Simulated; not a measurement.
# NdB6, PBE: a self-consistent calculation at fixed positions

Program: an electronic-structure code (development build), plane waves with its own PAW datasets. The cell is strained, with displaced atoms. It was generated, and needn't be a real material.

## Input

Lengths are in Å, energies in eV and positions fractional. Keys for the starting density, mixing and convergence are left out.

```yaml
crystal:
  lattice:
    - [4.261448, -0.01404, -0.045847]
    - [-0.01404, 4.006652, -0.032451]
    - [-0.045847, -0.032451, 4.209521]
  atoms:
    - { symbol: Nd, position: [0.017833, 0.976617, 0.02872] }
    - { symbol: B, position: [0.488136, 0.541929, 0.196056] }
    - { symbol: B, position: [0.519717, 0.496671, 0.813271] }
    - { symbol: B, position: [0.193142, 0.485545, 0.487868] }
    - { symbol: B, position: [0.781852, 0.488883, 0.509213] }
    - { symbol: B, position: [0.525523, 0.22052, 0.488086] }
    - { symbol: B, position: [0.499745, 0.792905, 0.492879] }
kpoints:
  mp_grid: { grid: [4, 5, 4], shift: [0.5, 0.0, 0.5] }
magnetization:
  spin_polarized: false
scf:
  occupations: { method: fermi_dirac }
  lower_state_search: "off"
hamiltonian:
  pseudopotentials: { kind: paw }
  xc: pbe
basis:
  ecutwfc: 420
```

## Result

- Free energy: -8267.3279 eV per cell, -1181.0468 eV per atom (its zero depends on the PAW datasets)
- Energy extrapolated to zero smearing: -8267.0393 eV per cell
- Valence electrons: 32
- k-points at the start of the run: 40
- Spin: not polarised

Electrons near each atom are the smooth valence density's integral over a sphere (radii in Å: Nd 1.40, B 1.15). The spheres may overlap, only waves up to 11 Å⁻¹ are summed, and the values aren't ionic charges.

| Atom | Electrons |
|---|---|
| Nd 1 | 11.49 |
| B 2 | 3.68 |
| B 3 | 3.48 |
| B 4 | 3.32 |
| B 5 | 3.74 |
| B 6 | 3.73 |
| B 7 | 3.67 |

Long-wave Fourier components of the smooth valence density, as the integral over the cell of the density times exp(-iG·r), in electrons:

| h k l | d, Å | Re | Im |
|---|---|---|---|
| 1 0 0 | 4.261 | 1.99 | -0.50 |
| 0 0 1 | 4.208 | 2.20 | -2.01 |
| 0 1 0 | 4.006 | 1.77 | 1.42 |
| 1 0 -1 | 3.027 | 8.11 | -0.07 |
| 1 0 1 | 2.962 | 6.75 | -1.98 |
| 1 -1 0 | 2.929 | 7.16 | -1.37 |
| 0 1 -1 | 2.925 | 6.76 | 2.47 |
| 1 1 0 | 2.908 | 7.78 | -0.30 |
| 0 1 1 | 2.879 | 7.54 | 0.16 |
| 1 1 -1 | 2.423 | 6.14 | 1.00 |
| 1 -1 -1 | 2.408 | 5.96 | -0.33 |
| 1 -1 1 | 2.400 | 6.62 | -1.86 |
| 1 1 1 | 2.364 | 5.99 | -0.67 |
| 2 0 0 | 2.130 | 5.15 | -1.32 |

This state isn't known to be the ground state. Spin polarisation was switched off, and a magnetic state may lie much lower.
